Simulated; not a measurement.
# Hg4Se4, r2SCAN: a self-consistent calculation at fixed positions

Program: an electronic-structure code (development build), plane waves with its own PAW datasets. The cell is a known structure type with other elements put in, at an estimated volume. It was generated, and needn't be a real material.

## Input

Lengths are in Å, energies in eV and positions fractional. Keys for the starting density, mixing and convergence are left out.

```yaml
crystal:
  lattice:
    - [-3.954988, 3.954988, 3.451984]
    - [3.954988, -3.954988, 3.451984]
    - [3.954988, 3.954988, -3.451984]
  atoms:
    - { symbol: Hg, position: [0.25, 0.25, 0.0] }
    - { symbol: Hg, position: [0.75, 0.75, 0.0] }
    - { symbol: Hg, position: [0.75, 0.25, 0.5] }
    - { symbol: Hg, position: [0.25, 0.75, 0.5] }
    - { symbol: Se, position: [0.679, 0.179, 0.858] }
    - { symbol: Se, position: [0.179, 0.321, 0.5] }
    - { symbol: Se, position: [0.321, 0.821, 0.142] }
    - { symbol: Se, position: [0.821, 0.679, 0.5] }
kpoints:
  mp_grid: { grid: [4, 4, 3], shift: [0.5, 0.5, 0.5] }
magnetization:
  spin_polarized: false
scf:
  occupations: { method: fermi_dirac }
  lower_state_search: "off"
hamiltonian:
  pseudopotentials: { kind: paw }
  xc: r2scan
basis:
  ecutwfc: 500
```

## Result

- Free energy: -77222.3405 eV per cell, -9652.7926 eV per atom (its zero depends on the PAW datasets)
- Energy extrapolated to zero smearing: -77222.2399 eV per cell
- Valence electrons: 144
- k-points at the start of the run: 16
- Spin: not polarised

Electrons near each atom are the smooth valence density's integral over a sphere (radii in Å: Hg 1.40, Se 1.40). The spheres may overlap, only waves up to 11 Å⁻¹ are summed, and the values aren't ionic charges.

| Atom | Electrons |
|---|---|
| Hg 1 | 18.31 |
| Hg 2 | 18.31 |
| Hg 3 | 18.61 |
| Hg 4 | 18.61 |
| Se 5 | 14.86 |
| Se 6 | 14.86 |
| Se 7 | 14.86 |
| Se 8 | 14.86 |

Long-wave Fourier components of the smooth valence density, as the integral over the cell of the density times exp(-iG·r), in electrons:

| h k l | d, Å | Re | Im |
|---|---|---|---|
| 1 -1 0 | 5.593 | -10.5 | 0.00 |
| 0 0 1 | 5.593 | -10.5 | 0.00 |
| 1 -1 1 | 3.955 | 28.3 | 0.00 |
| 1 -1 -1 | 3.955 | 28.3 | 0.00 |
| 1 1 -1 | 3.452 | -8.14 | 0.00 |
| 0 1 1 | 3.148 | 31.4 | 0.00 |
| 0 1 -2 | 3.148 | -31.4 | 0.00 |
| 1 0 -2 | 3.148 | 31.4 | 0.00 |
| 1 -2 0 | 3.148 | -31.4 | 0.00 |
| 1 -2 1 | 3.148 | 31.4 | 0.00 |
| 2 -1 0 | 3.148 | 31.4 | 0.00 |
| 2 -1 -1 | 3.148 | -31.4 | 0.00 |
| 1 0 1 | 3.148 | -31.4 | 0.00 |
| 0 2 -1 | 2.938 | -7.98 | 0.00 |

This state isn't known to be the ground state.
